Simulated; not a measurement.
# Ce4S4Rh4, r2SCAN: a self-consistent calculation at fixed positions

Program: an electronic-structure code (development build), plane waves with its own PAW datasets. The cell is a known structure type with other elements put in, at an estimated volume. It was generated, and needn't be a real material.

## Input

Lengths are in Å, energies in eV and positions fractional. Keys for the starting density, mixing and convergence are left out.

```yaml
crystal:
  lattice:
    - [7.60140573, 0.0, 0.0]
    - [0.0, 4.34600939, 0.0]
    - [0.0, 0.0, 7.43011225]
  atoms:
    - { symbol: Ce, position: [0.9982, 0.25, 0.7278] }
    - { symbol: Ce, position: [0.5018, 0.75, 0.2278] }
    - { symbol: Ce, position: [0.4982, 0.25, 0.7722] }
    - { symbol: Ce, position: [0.0018, 0.75, 0.2722] }
    - { symbol: S, position: [0.2361, 0.25, 0.0875] }
    - { symbol: S, position: [0.2639, 0.75, 0.5875] }
    - { symbol: S, position: [0.7361, 0.25, 0.4125] }
    - { symbol: S, position: [0.7639, 0.75, 0.9125] }
    - { symbol: Rh, position: [0.2788, 0.25, 0.4242] }
    - { symbol: Rh, position: [0.2212, 0.75, 0.9242] }
    - { symbol: Rh, position: [0.7788, 0.25, 0.0758] }
    - { symbol: Rh, position: [0.7212, 0.75, 0.5758] }
kpoints:
  mp_grid: { grid: [3, 4, 3], shift: [0.0, 0.5, 0.0] }
magnetization:
  spin_polarized: false
scf:
  occupations: { method: fermi_dirac }
  lower_state_search: standard
hamiltonian:
  pseudopotentials: { kind: paw }
  xc: r2scan
basis:
  ecutwfc: 500
```

## Result

- Free energy: -55658.8964 eV per cell, -4638.2414 eV per atom (its zero depends on the PAW datasets)
- Energy extrapolated to zero smearing: -55658.4640 eV per cell
- Valence electrons: 140
- k-points at the start of the run: 8
- Spin: not polarised

Electrons near each atom are the smooth valence density's integral over a sphere (radii in Å: Ce 1.40, S 1.32, Rh 1.40). The spheres may overlap, only waves up to 11 Å⁻¹ are summed, and the values aren't ionic charges.

| Atom | Electrons |
|---|---|
| Ce 1 | 9.30 |
| Ce 2 | 9.30 |
| Ce 3 | 9.30 |
| Ce 4 | 9.30 |
| S 5 | 5.45 |
| S 6 | 5.45 |
| S 7 | 5.45 |
| S 8 | 5.45 |
| Rh 9 | 16.35 |
| Rh 10 | 16.35 |
| Rh 11 | 16.35 |
| Rh 12 | 16.35 |

Long-wave Fourier components of the smooth valence density, as its integral over the cell times exp(-iG·r), in electrons:

| h k l | d, Å | Re | Im |
|---|---|---|---|
| 1 0 1 | 5.313 | 5.96 | 0.00 |
| 1 0 -1 | 5.313 | 5.96 | 0.00 |
| 2 0 0 | 3.801 | -36.2 | 0.00 |
| 0 1 1 | 3.751 | -5.82 | 0.00 |
| 0 1 -1 | 3.751 | 5.82 | 0.00 |
| 0 0 2 | 3.715 | 11.8 | 0.00 |
| 2 0 1 | 3.384 | 5.97 | 0.00 |
| 2 0 -1 | 3.384 | -5.97 | 0.00 |
| 1 1 1 | 3.364 | 30.6 | 0.00 |
| 1 1 -1 | 3.364 | 30.6 | 0.00 |
| 1 -1 1 | 3.364 | -30.6 | 0.00 |
| 1 -1 -1 | 3.364 | -30.6 | 0.00 |
| 1 0 2 | 3.338 | 26.7 | 0.00 |
| 1 0 -2 | 3.338 | -26.7 | 0.00 |

This state isn't known to be the ground state.
